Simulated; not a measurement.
# CoMnGaRh, PBE: a self-consistent calculation at fixed positions

Program: an electronic-structure code (development build), plane waves with its own PAW datasets. The cell is a known structure type with other elements put in, at an estimated volume, with no exact symmetry. It was generated, and needn't be a real material.

## Input

Lengths are in Å, energies in eV and positions fractional. Keys for the starting density, mixing and convergence are left out.

```yaml
crystal:
  lattice:
    - [4.07031354, -0.05245565, -0.06467471]
    - [-0.06039402, 3.97044588, 0.0032367]
    - [-0.04607674, -0.13807248, 3.80198709]
  atoms:
    - { symbol: Co, position: [0.005486577, 0.996645754, 0.009633899], spin: 2.83, spin_axis: [0.34885, -0.88966, 0.29465] }
    - { symbol: Mn, position: [0.996347445, 0.517738513, 0.503185049], spin: 4.24, spin_axis: [-0.44738, -0.43435, -0.78179] }
    - { symbol: Ga, position: [0.515081019, 0.003256935, 0.503399615] }
    - { symbol: Rh, position: [0.505127109, 0.502287198, 0.982586834] }
kpoints:
  mp_grid: { grid: [5, 5, 5], shift: [0.5, 0.5, 0.0] }
magnetization:
  noncollinear: true
  spin_orbit: false
scf:
  occupations: { method: fermi_dirac }
hamiltonian:
  pseudopotentials: { kind: paw }
  xc: pbe
basis:
  ecutwfc: 420
```

## Result

The moments were held by a constraint that the input above leaves out: spin_locking {"lock_directions": true}.

- Free energy: -19211.1476 eV per cell, -4802.7869 eV per atom (its zero depends on the PAW datasets)
- Energy extrapolated to zero smearing: -19211.0675 eV per cell
- Valence electrons: 62
- k-points at the start of the run: 63
- Spin: spinor wavefunctions
- Total spin moment of the cell: about (-1.4, -2.9, -2.8) μB

Electrons near each atom are the smooth valence density's integral over a sphere (radii in Å: Co 1.39, Mn 1.40, Ga 1.40, Rh 1.40). The spheres may overlap, only waves up to 11 Å⁻¹ are summed, and the values aren't ionic charges. The spin moments are the program's own, under a smooth weight round each atom that overlaps its neighbours', so an atom can show some of a neighbour's spin and they needn't add up to the total.

| Atom | Electrons | Spin moment (x, y, z), μB |
|---|---|---|
| Co 1 | 16.37 | 0.42, -1.11, 0.34 |
| Mn 2 | 14.16 | -1.55, -1.50, -2.71 |
| Ga 3 | 12.05 | 0.00, 0.03, 0.01 |
| Rh 4 | 16.14 | -0.09, -0.13, -0.17 |

Long-wave Fourier components of the smooth valence density, as the integral over the cell of the density times exp(-iG·r), in electrons:

| h k l | d, Å | Re | Im |
|---|---|---|---|
| 1 0 0 | 4.068 | 2.83 | 1.20 |
| 0 1 0 | 3.967 | -0.30 | 1.61 |
| 0 0 1 | 3.801 | 4.64 | 1.00 |
| 1 -1 0 | 2.882 | 3.78 | -1.58 |
| 1 0 -1 | 2.818 | 0.95 | 0.69 |
| 1 1 0 | 2.800 | 3.64 | 1.26 |
| 0 1 -1 | 2.795 | 3.20 | 1.33 |
| 1 0 1 | 2.739 | 0.89 | -2.94 |
| 0 1 1 | 2.696 | 3.22 | -2.31 |
| 1 1 -1 | 2.304 | 34.8 | -2.06 |
| 1 -1 1 | 2.303 | 34.7 | -0.25 |
| 1 -1 -1 | 2.290 | 34.6 | -0.06 |
| 1 1 1 | 2.207 | 33.4 | -2.18 |
| 2 0 0 | 2.034 | 31.0 | -2.08 |
